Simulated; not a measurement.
# CoDyS2, PBE: a self-consistent calculation at fixed positions

Program: an electronic-structure code (development build), plane waves with its own PAW datasets. The cell is a known structure type with other elements put in, then strained and with its atoms displaced. It was generated, and needn't be a real material.

## Input

Lengths are in Å, energies in eV and positions fractional. Keys for the starting density, mixing and convergence are left out.

```yaml
crystal:
  lattice:
    - [1.868211, 3.232189, 0.002746]
    - [-1.879805, 3.238883, 0.003028]
    - [-1.876451, 1.08789, 6.76638]
  atoms:
    - { symbol: Co, position: [0.028644, 0.944008, 0.009747] }
    - { symbol: Dy, position: [0.488678, 0.038751, 0.474916] }
    - { symbol: S, position: [0.36554, 0.437309, 0.70199] }
    - { symbol: S, position: [0.771232, 0.449142, 0.278282] }
kpoints:
  mp_grid: { grid: [6, 6, 3], shift: [0.5, 0.0, 0.0] }
magnetization:
  spin_polarized: false
scf:
  occupations: { method: fermi_dirac }
  lower_state_search: "off"
hamiltonian:
  pseudopotentials: { kind: paw }
  xc: pbe
basis:
  ecutwfc: 420
```

## Result

- Free energy: -17533.4250 eV per cell, -4383.3563 eV per atom (its zero depends on the PAW datasets)
- Energy extrapolated to zero smearing: -17533.0175 eV per cell
- Valence electrons: 49
- k-points at the start of the run: 54
- Spin: not polarised

Electrons near each atom are the smooth valence density's integral over a sphere (radii in Å: Co 1.39, Dy 1.40, S 1.32). The spheres may overlap, only waves up to 11 Å⁻¹ are summed, and the values aren't ionic charges.

| Atom | Electrons |
|---|---|
| Co 1 | 15.82 |
| Dy 2 | 18.28 |
| S 3 | 5.40 |
| S 4 | 5.47 |

Long-wave Fourier components of the smooth valence density, as its integral over the cell times exp(-iG·r), in electrons:

| h k l | d, Å | Re | Im |
|---|---|---|---|
| 0 0 1 | 6.765 | -4.29 | -3.90 |
| 0 0 2 | 3.383 | 20.6 | 1.92 |
| 0 1 1 | 3.208 | 0.68 | 5.54 |
| 1 0 0 | 3.198 | -2.08 | -2.55 |
| 1 1 0 | 3.194 | 1.22 | 4.39 |
| 0 1 0 | 3.093 | 19.3 | -0.74 |
| 1 0 -1 | 3.084 | 21.3 | -0.32 |
| 1 1 1 | 3.084 | 20.0 | 1.27 |
| 0 1 2 | 2.737 | 26.8 | 5.31 |
| 1 0 1 | 2.731 | 27.2 | -1.77 |
| 1 1 -1 | 2.726 | 26.5 | -1.54 |
| 0 1 -1 | 2.535 | 1.07 | 9.24 |
| 1 1 2 | 2.532 | 1.37 | -0.97 |
| 1 0 -2 | 2.530 | 2.93 | 0.63 |

This state isn't known to be the ground state.
